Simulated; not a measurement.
# Ga4Sc2, r2SCAN0: a self-consistent calculation at fixed positions

Program: an electronic-structure code (development build), plane waves with its own PAW datasets. The cell is strained, with displaced atoms. It was generated, and needn't be a real material.

## Input

Lengths are in Å, energies in eV and positions fractional. Keys for the starting density, mixing and convergence are left out.

```yaml
crystal:
  lattice:
    - [0.00031, 4.067205, 0.000682]
    - [6.605134, -2.0331, -0.001002]
    - [0.000421, -0.000706, -4.211547]
  atoms:
    - { symbol: Ga, position: [0.203682, 0.391248, 0.505559] }
    - { symbol: Ga, position: [0.797107, 0.592449, 0.497101] }
    - { symbol: Sc, position: [0.336704, 0.712062, 0.985483] }
    - { symbol: Sc, position: [0.617164, 0.273892, 0.998114] }
    - { symbol: Ga, position: [0.48234, 0.990612, 0.487071] }
    - { symbol: Ga, position: [0.995887, 0.992066, 0.002702] }
kpoints:
  mp_grid: { grid: [3, 2, 3], shift: [0, 0, 0] }
magnetization:
  spin_polarized: false
scf:
  occupations: { method: gaussian, width: 0.1818 }
hamiltonian:
  pseudopotentials: { kind: paw }
  xc: r2scan0
basis:
  ecutwfc: 500
```

## Result

The hybrid ran on the mesh above. Its free energy and density were then corrected to a 5×3×4 mesh, by adding the change that an r2SCAN run showed between the two meshes.

- Free energy: -19438.9584 eV per cell, -3239.8264 eV per atom (its zero depends on the PAW datasets)
- Valence electrons: 74
- k-points at the start of the run: 10
- Spin: not polarised

Electrons near each atom are the smooth valence density's integral over a sphere (radii in Å: Ga 1.40, Sc 1.40). The spheres may overlap, only waves up to 11 Å⁻¹ are summed, and the values aren't ionic charges.

| Atom | Electrons |
|---|---|
| Ga 1 | 12.15 |
| Ga 2 | 12.16 |
| Sc 3 | 9.48 |
| Sc 4 | 9.46 |
| Ga 5 | 11.96 |
| Ga 6 | 12.01 |

Long-wave Fourier components of the smooth valence density, as its integral over the cell times exp(-iG·r), in electrons:

| h k l | d, Å | Re | Im |
|---|---|---|---|
| 0 1 0 | 6.605 | 0.89 | 0.15 |
| 0 0 1 | 4.212 | -5.26 | -0.03 |
| 1 0 0 | 3.887 | -3.56 | -2.29 |
| 1 -1 0 | 3.887 | -2.75 | -2.13 |
| 0 1 1 | 3.551 | 13.1 | -0.68 |
| 0 1 -1 | 3.551 | 13.5 | 1.83 |
| 0 2 0 | 3.303 | 12.3 | 1.57 |
| 1 1 0 | 2.988 | -3.77 | 0.49 |
| 1 -2 0 | 2.988 | -4.12 | 1.60 |
| 1 -1 -1 | 2.857 | 5.08 | -0.44 |
| 1 0 -1 | 2.857 | 4.19 | -0.14 |
| 1 0 1 | 2.856 | 5.76 | 0.40 |
| 1 -1 1 | 2.856 | 3.44 | -0.01 |
| 0 2 1 | 2.599 | -15.1 | -2.85 |

This state isn't known to be the ground state.
